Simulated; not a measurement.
# Nd3Pd3Ta3, PBE: a self-consistent calculation at fixed positions

Program: an electronic-structure code (development build), plane waves with its own PAW datasets. The cell is disordered. It was generated, and needn't be a real material.

## Input

Lengths are in Å, energies in eV and positions fractional. Keys for the starting density, mixing and convergence are left out.

```yaml
crystal:
  lattice:
    - [6.219509, -0.390983, 0.776425]
    - [0.705484, 5.613872, 0.573634]
    - [1.316633, 0.146948, 5.917446]
  atoms:
    - { symbol: Nd, position: [0.56314, 0.143087, 0.484312] }
    - { symbol: Nd, position: [0.932759, 0.989961, 0.74374] }
    - { symbol: Nd, position: [0.992732, 0.364929, 0.073819] }
    - { symbol: Pd, position: [0.382611, 0.837844, 0.934624] }
    - { symbol: Pd, position: [0.275273, 0.630504, 0.665661] }
    - { symbol: Pd, position: [0.27644, 0.536662, 0.288563] }
    - { symbol: Ta, position: [0.507637, 0.241179, 0.003292] }
    - { symbol: Ta, position: [0.838225, 0.51364, 0.644444] }
    - { symbol: Ta, position: [0.958871, 0.844576, 0.231392] }
kpoints:
  mp_grid: { grid: [3, 3, 3], shift: [0.0, 0.0, 0.5] }
magnetization:
  spin_polarized: false
scf:
  occupations: { method: fermi_dirac }
  lower_state_search: "off"
hamiltonian:
  pseudopotentials: { kind: paw }
  xc: pbe
basis:
  ecutwfc: 420
```

## Result

- Free energy: -72700.5372 eV per cell, -8077.8375 eV per atom (its zero depends on the PAW datasets)
- Energy extrapolated to zero smearing: -72699.7845 eV per cell
- Valence electrons: 135
- k-points at the start of the run: 14
- Spin: not polarised

Electrons near each atom are the smooth valence density's integral over a sphere (radii in Å: Nd 1.40, Pd 1.40, Ta 1.40). The spheres may overlap, only waves up to 11 Å⁻¹ are summed, and the values aren't ionic charges.

| Atom | Electrons |
|---|---|
| Nd 1 | 11.70 |
| Nd 2 | 11.78 |
| Nd 3 | 11.79 |
| Pd 4 | 17.53 |
| Pd 5 | 17.48 |
| Pd 6 | 17.62 |
| Ta 7 | 11.20 |
| Ta 8 | 11.17 |
| Ta 9 | 11.25 |

Long-wave Fourier components of the smooth valence density, as its integral over the cell times exp(-iG·r), in electrons:

| h k l | d, Å | Re | Im |
|---|---|---|---|
| 1 0 0 | 5.917 | -0.56 | -20.3 |
| 0 0 1 | 5.665 | 6.48 | 7.22 |
| 0 1 0 | 5.621 | -11.3 | 11.6 |
| 1 0 1 | 4.989 | -7.53 | -9.95 |
| 0 1 1 | 4.284 | 1.79 | 4.87 |
| 1 1 0 | 4.129 | 17.4 | 23.0 |
| 1 -1 0 | 4.024 | -26.9 | 12.2 |
| 1 1 1 | 4.018 | 14.4 | -11.2 |
| 0 1 -1 | 3.749 | 18.0 | -9.06 |
| 1 0 -1 | 3.552 | 1.16 | -1.49 |
| 1 -1 1 | 3.499 | -1.55 | -9.62 |
| 1 -1 -1 | 3.099 | -5.27 | 8.07 |
| 2 0 1 | 3.067 | 8.87 | 3.38 |
| 1 0 2 | 2.960 | -17.4 | -8.87 |

This state isn't known to be the ground state.
